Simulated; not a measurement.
# Bi2Ag2K4Ge, r2SCAN: a self-consistent calculation at fixed positions

Program: an electronic-structure code (development build), plane waves with its own PAW datasets. The cell is a crystal's, with a point defect. It was generated, and needn't be a real material.

## Input

Lengths are in Å, energies in eV and positions fractional. Keys for the starting density, mixing and convergence are left out.

```yaml
crystal:
  lattice:
    - [5.453595, 4.392269, 0.013844]
    - [5.456365, -4.395759, 0.017807]
    - [-0.018972, 0.002994, -6.60257]
  atoms:
    - { symbol: Bi, position: [0.234298, 0.770754, 0.751771] }
    - { symbol: Bi, position: [0.771878, 0.233957, 0.248781] }
    - { symbol: Ag, position: [0.494203, 0.494683, 0.997895] }
    - { symbol: Ag, position: [0.508161, 0.499671, 0.503499] }
    - { symbol: K, position: [0.67946, 0.975931, 0.734518] }
    - { symbol: K, position: [0.322174, 0.022719, 0.242487] }
    - { symbol: K, position: [0.979922, 0.676982, 0.262764] }
    - { symbol: K, position: [0.028135, 0.326773, 0.766526] }
    - { symbol: Ge, position: [0.286387, 0.381157, 0.153553] }
kpoints:
  mp_grid: { grid: [3, 3, 3], shift: [0.5, 0.5, 0.5] }
magnetization:
  spin_polarized: false
scf:
  occupations: { method: gaussian, width: 0.0512 }
  lower_state_search: "off"
hamiltonian:
  pseudopotentials: { kind: paw }
  xc: r2scan
basis:
  ecutwfc: 500
```

## Result

- Free energy: -50502.0868 eV per cell, -5611.3430 eV per atom (its zero depends on the PAW datasets)
- Energy extrapolated to zero smearing: -50502.0843 eV per cell
- Valence electrons: 118
- k-points at the start of the run: 14
- Spin: not polarised

Electrons near each atom are the smooth valence density's integral over a sphere (radii in Å: Bi 1.40, Ag 1.40, K 1.40, Ge 1.40). The spheres may overlap, only waves up to 11 Å⁻¹ are summed, and the values aren't ionic charges.

| Atom | Electrons |
|---|---|
| Bi 1 | 12.89 |
| Bi 2 | 12.86 |
| Ag 3 | 18.33 |
| Ag 4 | 17.96 |
| K 5 | 7.81 |
| K 6 | 7.94 |
| K 7 | 7.88 |
| K 8 | 7.84 |
| Ge 9 | 13.32 |

Long-wave Fourier components of the smooth valence density, as its integral over the cell times exp(-iG·r), in electrons:

| h k l | d, Å | Re | Im |
|---|---|---|---|
| 0 1 0 | 6.846 | -33.1 | -9.36 |
| 1 0 0 | 6.842 | -26.1 | -12.9 |
| 0 0 1 | 6.603 | 7.34 | -9.95 |
| 1 1 0 | 5.455 | 35.0 | 10.6 |
| 0 1 -1 | 4.763 | 14.2 | -13.2 |
| 1 0 -1 | 4.758 | -4.26 | -10.4 |
| 1 0 1 | 4.744 | 1.91 | -8.01 |
| 0 1 1 | 4.742 | -24.4 | 0.42 |
| 1 -1 0 | 4.394 | 11.2 | 5.95 |
| 1 1 -1 | 4.217 | -11.0 | 0.86 |
| 1 1 1 | 4.193 | 4.80 | 10.5 |
| 1 -1 1 | 3.659 | -7.66 | -2.13 |
| 1 -1 -1 | 3.656 | 17.6 | 10.9 |
| 0 2 0 | 3.423 | 14.8 | 12.2 |

This state isn't known to be the ground state.
